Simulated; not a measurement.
# LiCl, r2SCAN: a self-consistent calculation at fixed positions

Program: an electronic-structure code (development build), plane waves with its own PAW datasets. The cell matches entry 1010326 of the Crystallography Open Database, at 1.034 times its volume per atom.

## Input

Lengths are in Å, energies in eV and positions fractional. Keys for the starting density, mixing and convergence are left out.

```yaml
crystal:
  lattice:
    - [0.0, 2.600413, 2.600413]
    - [2.600413, 0.0, 2.600413]
    - [2.600413, 2.600413, 0.0]
  atoms:
    - { symbol: Li, position: [0.0, 0.0, 0.0] }
    - { symbol: Cl, position: [0.5, 0.5, 0.5] }
kpoints:
  mp_grid: { grid: [6, 6, 6], shift: [0.0, 0.0, 0.0] }
magnetization:
  spin_polarized: false
scf:
  occupations: { method: fermi_dirac }
  lower_state_search: "off"
hamiltonian:
  pseudopotentials: { kind: paw }
  xc: r2scan
basis:
  ecutwfc: 500
```

## Result

- Free energy: -1292.7839 eV per cell, -646.3920 eV per atom (its zero depends on the PAW datasets)
- Energy extrapolated to zero smearing: -1292.7839 eV per cell
- Valence electrons: 10
- k-points at the start of the run: 16
- Spin: not polarised

Electrons near each atom are the smooth valence density's integral over a sphere (radii in Å: Li 1.40, Cl 1.28). The spheres may overlap, only waves up to 11 Å⁻¹ are summed, and the values aren't ionic charges.

| Atom | Electrons |
|---|---|
| Li 1 | 2.56 |
| Cl 2 | 6.27 |

Long-wave Fourier components of the smooth valence density, as its integral over the cell times exp(-iG·r), in electrons:

| h k l | d, Å | Re | Im |
|---|---|---|---|
| 0 0 1 | 3.003 | -1.74 | 0.00 |
| 0 1 0 | 3.003 | -1.74 | 0.00 |
| 1 0 0 | 3.003 | -1.74 | 0.00 |
| 1 1 1 | 3.003 | -1.74 | 0.00 |
| 0 1 1 | 2.600 | 4.47 | 0.00 |
| 1 0 1 | 2.600 | 4.47 | 0.00 |
| 1 1 0 | 2.600 | 4.47 | 0.00 |
| 0 1 -1 | 1.839 | 2.39 | 0.00 |
| 1 0 -1 | 1.839 | 2.39 | 0.00 |
| 1 1 2 | 1.839 | 2.39 | 0.00 |
| 1 2 1 | 1.839 | 2.39 | 0.00 |
| 1 -1 0 | 1.839 | 2.39 | 0.00 |
| 2 1 1 | 1.839 | 2.39 | 0.00 |
| 0 1 2 | 1.568 | 0.95 | 0.00 |

This state isn't known to be the ground state.
